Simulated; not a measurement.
# Co2LaB2, LDA: a self-consistent calculation at fixed positions

Program: an electronic-structure code (development build), plane waves with its own PAW datasets. The cell is a known structure type with other elements put in, at an estimated volume. It was generated, and needn't be a real material.

## Input

Lengths are in Å, energies in eV and positions fractional. Keys for the starting density, mixing and convergence are left out.

```yaml
crystal:
  lattice:
    - [0.0, 3.56829821, 0.0]
    - [3.56829821, 0.0, 0.0]
    - [1.78414861, 1.78414861, -4.82215994]
  atoms:
    - { symbol: Co, position: [0.75, 0.25, 0.5] }
    - { symbol: Co, position: [0.25, 0.75, 0.5] }
    - { symbol: La, position: [0.0, 0.0, 0.0] }
    - { symbol: B, position: [0.375, 0.375, 0.25] }
    - { symbol: B, position: [0.625, 0.625, 0.75] }
kpoints:
  mp_grid: { grid: [5, 5, 4], shift: [0.5, 0.5, 0.0] }
magnetization:
  spin_polarized: false
scf:
  occupations: { method: fermi_dirac }
  lower_state_search: "off"
hamiltonian:
  pseudopotentials: { kind: paw }
  xc: lda
basis:
  ecutwfc: 420
```

## Result

- Free energy: -16502.6851 eV per cell, -3300.5370 eV per atom (its zero depends on the PAW datasets)
- Energy extrapolated to zero smearing: -16502.6310 eV per cell
- Valence electrons: 51
- k-points at the start of the run: 33
- Spin: not polarised

Electrons near each atom are the smooth valence density's integral over a sphere (radii in Å: Co 1.39, La 1.40, B 1.15). The spheres may overlap, only waves up to 11 Å⁻¹ are summed, and the values aren't ionic charges.

| Atom | Electrons |
|---|---|
| Co 1 | 17.20 |
| Co 2 | 17.20 |
| La 3 | 8.42 |
| B 4 | 2.80 |
| B 5 | 2.80 |

Long-wave Fourier components of the smooth valence density, as its integral over the cell times exp(-iG·r), in electrons:

| h k l | d, Å | Re | Im |
|---|---|---|---|
| 0 0 1 | 4.822 | -22.8 | 0.00 |
| 0 1 0 | 3.347 | 2.56 | 0.00 |
| 0 1 1 | 3.347 | 2.56 | 0.00 |
| 1 0 0 | 3.347 | 2.56 | 0.00 |
| 1 0 1 | 3.347 | 2.56 | 0.00 |
| 1 1 1 | 2.523 | -18.0 | 0.00 |
| 1 -1 0 | 2.523 | -18.0 | 0.00 |
| 0 0 2 | 2.411 | 22.7 | 0.00 |
| 0 1 2 | 2.388 | 3.69 | 0.00 |
| 1 0 2 | 2.388 | 3.69 | 0.00 |
| 0 1 -1 | 2.388 | 3.69 | 0.00 |
| 1 0 -1 | 2.388 | 3.69 | 0.00 |
| 1 1 2 | 2.236 | 22.9 | 0.00 |
| 1 1 0 | 2.236 | 22.9 | 0.00 |

This state isn't known to be the ground state.
